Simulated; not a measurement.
# Mg2Sb2Y, r2SCAN: a self-consistent calculation at fixed positions

Program: an electronic-structure code (development build), plane waves with its own PAW datasets. The cell is a known structure type with other elements put in, then strained and with its atoms displaced. It was generated, and needn't be a real material.

## Input

Lengths are in Å, energies in eV and positions fractional. Keys for the starting density, mixing and convergence are left out.

```yaml
crystal:
  lattice:
    - [2.333965, 4.010592, -0.001899]
    - [-2.317433, 4.001047, 0.001633]
    - [-0.005998, -0.000261, 7.868621]
  atoms:
    - { symbol: Mg, position: [0.335975, 0.327757, 0.622629] }
    - { symbol: Mg, position: [0.674321, 0.669362, 0.373775] }
    - { symbol: Sb, position: [0.327557, 0.337163, 0.270192] }
    - { symbol: Sb, position: [0.67195, 0.655438, 0.734667] }
    - { symbol: "Y", position: [0.997239, 0.00373, 0.000235] }
kpoints:
  mp_grid: { grid: [5, 5, 3], shift: [0.0, 0.0, 0.0] }
magnetization:
  spin_polarized: false
scf:
  occupations: { method: fermi_dirac }
  lower_state_search: "off"
hamiltonian:
  pseudopotentials: { kind: paw }
  xc: r2scan
basis:
  ecutwfc: 500
```

## Result

- Free energy: -20714.0667 eV per cell, -4142.8133 eV per atom (its zero depends on the PAW datasets)
- Energy extrapolated to zero smearing: -20714.0253 eV per cell
- Valence electrons: 61
- k-points at the start of the run: 38
- Spin: not polarised

Electrons near each atom are the smooth valence density's integral over a sphere (radii in Å: Mg 1.40, Sb 1.40, Y 1.40). The spheres may overlap, only waves up to 11 Å⁻¹ are summed, and the values aren't ionic charges.

| Atom | Electrons |
|---|---|
| Mg 1 | 8.92 |
| Mg 2 | 8.92 |
| Sb 3 | 13.29 |
| Sb 4 | 13.28 |
| Y 5 | 8.65 |

Long-wave Fourier components of the smooth valence density, as its integral over the cell times exp(-iG·r), in electrons:

| h k l | d, Å | Re | Im |
|---|---|---|---|
| 0 0 1 | 7.869 | -6.71 | -0.11 |
| 1 0 0 | 4.030 | -11.2 | 0.35 |
| 0 1 0 | 4.015 | -12.6 | -0.51 |
| 1 1 0 | 4.006 | -12.4 | -0.12 |
| 0 0 2 | 3.934 | -14.4 | 0.64 |
| 1 0 -1 | 3.589 | 21.1 | 0.62 |
| 1 0 1 | 3.585 | 3.85 | 0.03 |
| 0 1 1 | 3.579 | 4.82 | 0.01 |
| 0 1 -1 | 3.575 | 20.2 | 0.58 |
| 1 1 -1 | 3.570 | 4.34 | -1.21 |
| 1 1 1 | 3.570 | 21.7 | 0.17 |
| 1 0 -2 | 2.817 | 21.1 | -0.42 |
| 1 0 2 | 2.813 | 3.77 | -0.13 |
| 0 1 2 | 2.812 | 4.71 | -0.60 |

This state isn't known to be the ground state.
